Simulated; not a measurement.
# Tl4Mg2, PBE: a self-consistent calculation at fixed positions

Program: an electronic-structure code (development build), plane waves with its own PAW datasets. The cell is a known structure type with other elements put in, then strained and with its atoms displaced. It was generated, and needn't be a real material.

## Input

Lengths are in Å, energies in eV and positions fractional. Keys for the starting density, mixing and convergence are left out.

```yaml
crystal:
  lattice:
    - [-0.01805, 4.1821, 4.160885]
    - [4.162638, -0.03985, 4.182685]
    - [4.142988, 4.18425, -0.020199]
  atoms:
    - { symbol: Tl, position: [0.490196, 0.497722, 0.508666] }
    - { symbol: Tl, position: [0.01167, 0.491077, 0.494847] }
    - { symbol: Tl, position: [0.490079, 0.500685, 0.986929] }
    - { symbol: Tl, position: [0.501173, 0.000273, 0.495613] }
    - { symbol: Mg, position: [0.112817, 0.128827, 0.1236] }
    - { symbol: Mg, position: [0.887948, 0.858134, 0.884154] }
kpoints:
  mp_grid: { grid: [4, 4, 4], shift: [0.5, 0.0, 0.5] }
magnetization:
  spin_polarized: false
scf:
  occupations: { method: fermi_dirac }
  lower_state_search: "off"
hamiltonian:
  pseudopotentials: { kind: paw }
  xc: pbe
basis:
  ecutwfc: 420
```

## Result

- Free energy: -49621.7225 eV per cell, -8270.2871 eV per atom (its zero depends on the PAW datasets)
- Energy extrapolated to zero smearing: -49621.6569 eV per cell
- Valence electrons: 72
- k-points at the start of the run: 32
- Spin: not polarised

Electrons near each atom are the smooth valence density's integral over a sphere (radii in Å: Tl 1.40, Mg 1.40). The spheres may overlap, only waves up to 11 Å⁻¹ are summed, and the values aren't ionic charges.

| Atom | Electrons |
|---|---|
| Tl 1 | 11.45 |
| Tl 2 | 11.44 |
| Tl 3 | 11.45 |
| Tl 4 | 11.44 |
| Mg 5 | 8.71 |
| Mg 6 | 8.71 |

Long-wave Fourier components of the smooth valence density, as its integral over the cell times exp(-iG·r), in electrons:

| h k l | d, Å | Re | Im |
|---|---|---|---|
| 0 1 0 | 4.860 | -8.83 | -0.22 |
| 0 0 1 | 4.830 | -7.63 | 0.45 |
| 1 0 0 | 4.827 | -7.09 | -1.90 |
| 1 1 1 | 4.799 | 8.46 | 1.34 |
| 1 0 1 | 4.203 | 1.92 | -0.75 |
| 1 1 0 | 4.182 | 0.19 | 1.47 |
| 0 1 1 | 4.162 | -0.52 | -0.51 |
| 0 1 -1 | 2.979 | 13.9 | 2.34 |
| 1 -1 0 | 2.971 | 13.8 | 1.09 |
| 1 2 1 | 2.950 | -13.8 | -1.81 |
| 2 1 1 | 2.950 | -13.6 | -1.42 |
| 1 0 -1 | 2.949 | 13.9 | 1.70 |
| 1 1 2 | 2.944 | -14.0 | 0.79 |
| 1 -1 1 | 2.544 | 21.9 | -0.28 |

This state isn't known to be the ground state.
